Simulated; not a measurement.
# Ge2Mn2La, r2SCAN +U: a self-consistent calculation at fixed positions

Program: an electronic-structure code (development build), plane waves with its own PAW datasets. The cell is a known structure type with other elements put in, at an estimated volume. It was generated, and needn't be a real material.

## Input

Lengths are in Å, energies in eV and positions fractional. Keys for the starting density, mixing and convergence are left out.

```yaml
crystal:
  lattice:
    - [0.0, 4.121289, 0.0]
    - [4.121289, 0.0, 0.0]
    - [2.060644, 2.060644, -5.558419]
  atoms:
    - { symbol: Ge, position: [0.384, 0.384, 0.232] }
    - { symbol: Ge, position: [0.616, 0.616, 0.768] }
    - { symbol: Mn, position: [0.75, 0.25, 0.5] }
    - { symbol: Mn, position: [0.25, 0.75, 0.5] }
    - { symbol: La, position: [0.0, 0.0, 0.0] }
kpoints:
  mp_grid: { grid: [5, 5, 3], shift: [0.0, 0.0, 0.0] }
magnetization:
  spin_polarized: false
scf:
  occupations: { method: fermi_dirac }
  lower_state_search: "off"
hamiltonian:
  pseudopotentials: { kind: paw }
  xc: r2scan
  hubbard:
    projectors: all-electron-ortho-atomic
    sites: [{ species: Mn, l: d, u_eff: 1.8 }]
basis:
  ecutwfc: 500
```

## Result

- Free energy: -22674.5420 eV per cell, -4534.9084 eV per atom (its zero depends on the PAW datasets)
- Energy extrapolated to zero smearing: -22674.4703 eV per cell
- Valence electrons: 69
- k-points at the start of the run: 24
- Spin: not polarised

Electrons near each atom are the smooth valence density's integral over a sphere (radii in Å: Ge 1.40, Mn 1.40, La 1.40). The spheres may overlap, only waves up to 11 Å⁻¹ are summed, and the values aren't ionic charges.

| Atom | Electrons |
|---|---|
| Ge 1 | 13.18 |
| Ge 2 | 13.18 |
| Mn 3 | 14.44 |
| Mn 4 | 14.44 |
| La 5 | 8.28 |

Eigenvalues of the Hubbard occupation matrices (for one spin):

- Mn 3 3d: 0.37 0.38 0.51 0.84 0.85
- Mn 4 3d: 0.37 0.38 0.51 0.84 0.85

Long-wave Fourier components of the smooth valence density, as its integral over the cell times exp(-iG·r), in electrons:

| h k l | d, Å | Re | Im |
|---|---|---|---|
| 0 0 1 | 5.558 | -16.1 | 0.00 |
| 0 1 0 | 3.864 | -10.7 | 0.00 |
| 1 0 0 | 3.864 | -10.7 | 0.00 |
| 1 0 1 | 3.864 | -10.7 | 0.00 |
| 0 1 1 | 3.864 | -10.7 | 0.00 |
| 1 1 1 | 2.914 | 2.46 | 0.00 |
| 1 -1 0 | 2.914 | 2.47 | 0.00 |
| 0 0 2 | 2.779 | 5.04 | 0.00 |
| 0 1 2 | 2.756 | 14.0 | 0.00 |
| 0 1 -1 | 2.756 | 14.0 | 0.00 |
| 1 0 2 | 2.756 | 14.0 | 0.00 |
| 1 0 -1 | 2.756 | 14.0 | 0.00 |
| 1 1 0 | 2.581 | 23.6 | 0.00 |
| 1 1 2 | 2.581 | 23.6 | 0.00 |

A later search on this cell and these settings reached a state 5.6 meV per atom lower, so the state above isn't the ground state.
